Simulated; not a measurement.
# Mo3Au, r2SCAN: a self-consistent calculation at fixed positions

Program: an electronic-structure code (development build), plane waves with its own PAW datasets. The cell is a known structure type with other elements put in, at an estimated volume. It was generated, and needn't be a real material.

## Input

Lengths are in Å, energies in eV and positions fractional. Keys for the starting density, mixing and convergence are left out.

```yaml
crystal:
  lattice:
    - [4.097311, 0.0, 0.0]
    - [0.0, 4.097311, 0.0]
    - [0.0, 0.0, 4.097311]
  atoms:
    - { symbol: Mo, position: [0.0, 0.5, 0.5] }
    - { symbol: Mo, position: [0.5, 0.0, 0.5] }
    - { symbol: Mo, position: [0.5, 0.5, 0.0] }
    - { symbol: Au, position: [0.0, 0.0, 0.0] }
kpoints:
  mp_grid: { grid: [5, 5, 5], shift: [0.0, 0.0, 0.0] }
magnetization:
  spin_polarized: false
scf:
  occupations: { method: methfessel_paxton, width: 0.0943 }
  lower_state_search: "off"
hamiltonian:
  pseudopotentials: { kind: paw }
  xc: r2scan
basis:
  ecutwfc: 500
```

## Result

- Free energy: -28065.2273 eV per cell, -7016.3068 eV per atom (its zero depends on the PAW datasets)
- Energy extrapolated to zero smearing: -28065.2263 eV per cell
- Valence electrons: 61
- k-points at the start of the run: 10
- Spin: not polarised

Electrons near each atom are the smooth valence density's integral over a sphere (radii in Å: Mo 1.40, Au 1.40). The spheres may overlap, only waves up to 11 Å⁻¹ are summed, and the values aren't ionic charges.

| Atom | Electrons |
|---|---|
| Mo 1 | 12.53 |
| Mo 2 | 12.53 |
| Mo 3 | 12.53 |
| Au 4 | 18.09 |

Long-wave Fourier components of the smooth valence density, as its integral over the cell times exp(-iG·r), in electrons:

| h k l | d, Å | Re | Im |
|---|---|---|---|
| 0 0 1 | 4.097 | 4.52 | 0.00 |
| 0 1 0 | 4.097 | 4.52 | 0.00 |
| 1 0 0 | 4.097 | 4.52 | 0.00 |
| 0 1 1 | 2.897 | 3.97 | 0.00 |
| 0 1 -1 | 2.897 | 3.97 | 0.00 |
| 1 0 1 | 2.897 | 3.97 | 0.00 |
| 1 0 -1 | 2.897 | 3.97 | 0.00 |
| 1 1 0 | 2.897 | 3.97 | 0.00 |
| 1 -1 0 | 2.897 | 3.97 | 0.00 |
| 1 1 1 | 2.366 | 26.0 | 0.00 |
| 1 1 -1 | 2.366 | 26.0 | 0.00 |
| 1 -1 1 | 2.366 | 26.0 | 0.00 |
| 1 -1 -1 | 2.366 | 26.0 | 0.00 |
| 0 0 2 | 2.049 | 20.7 | 0.00 |

This state isn't known to be the ground state.
